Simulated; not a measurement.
# Co4N2, r2SCAN +U: a self-consistent calculation at fixed positions

Program: an electronic-structure code (development build), plane waves with its own PAW datasets. The cell is strained, with displaced atoms. It was generated, and needn't be a real material.

## Input

Lengths are in Å, energies in eV and positions fractional. Keys for the starting density, mixing and convergence are left out.

```yaml
crystal:
  lattice:
    - [2.803714, 0.012833, 0.005843]
    - [0.020713, 4.600881, -0.025624]
    - [0.008896, -0.02417, 4.388967]
  atoms:
    - { symbol: Co, position: [0.022889, 0.361992, 0.293896], spin: 3.0 }
    - { symbol: Co, position: [0.474271, 0.193361, 0.729499], spin: -3.0 }
    - { symbol: Co, position: [0.009328, 0.637015, 0.744119], spin: 3.0 }
    - { symbol: Co, position: [0.465278, 0.794801, 0.214901], spin: -3.0 }
    - { symbol: "N", position: [0.973679, 0.01281, 0.024992] }
    - { symbol: "N", position: [0.491474, 0.522746, 0.497107] }
kpoints:
  mp_grid: { grid: [6, 4, 4], shift: [0.5, 0.5, 0.5] }
magnetization:
  spin_polarized: true
scf:
  occupations: { method: fermi_dirac }
hamiltonian:
  pseudopotentials: { kind: paw }
  xc: r2scan
  hubbard:
    projectors: all-electron-ortho-atomic
    sites: [{ species: Co, l: d, u: 1.9, j: 0.65 }]
    double_counting: amf
basis:
  ecutwfc: 500
```

## Result

- Free energy: -21294.4288 eV per cell, -3549.0715 eV per atom (its zero depends on the PAW datasets)
- Energy extrapolated to zero smearing: -21294.4080 eV per cell
- Valence electrons: 78
- k-points at the start of the run: 48
- Spin: collinear
- Total spin moment of the cell: about 0.0 μB

Electrons near each atom are the smooth valence density's integral over a sphere (radii in Å: Co 1.39, N 1.02). The spheres may overlap, only waves up to 11 Å⁻¹ are summed, and the values aren't ionic charges. The spin moments are the program's own, from other spheres that don't overlap.

| Atom | Electrons | Spin moment, μB |
|---|---|---|
| Co 1 | 17.83 | 1.09 |
| Co 2 | 17.11 | -1.66 |
| Co 3 | 17.54 | 0.97 |
| Co 4 | 17.68 | -0.44 |
| N 5 | 5.00 | 0.00 |
| N 6 | 5.54 | -0.02 |

Long-wave Fourier components of the smooth valence density, as the integral over the cell of the density times exp(-iG·r), in electrons:

| h k l | d, Å | Re | Im |
|---|---|---|---|
| 0 1 0 | 4.601 | -9.87 | 0.53 |
| 0 0 1 | 4.389 | -3.18 | 0.03 |
| 0 1 -1 | 3.193 | 4.82 | 5.78 |
| 0 1 1 | 3.158 | 14.5 | 5.96 |
| 1 0 0 | 2.804 | 0.30 | -6.70 |
| 1 1 0 | 2.404 | -15.7 | -0.01 |
| 1 -1 0 | 2.384 | -15.6 | 1.51 |
| 1 0 1 | 2.367 | -0.42 | 0.60 |
| 1 0 -1 | 2.358 | 2.29 | 0.85 |
| 0 2 0 | 2.300 | -15.4 | -2.47 |
| 0 0 2 | 2.194 | -33.7 | -3.08 |
| 1 1 -1 | 2.110 | 35.5 | 2.17 |
| 1 1 1 | 2.106 | -29.9 | -4.87 |
| 1 -1 1 | 2.103 | 34.5 | 1.81 |

This state isn't known to be the ground state.
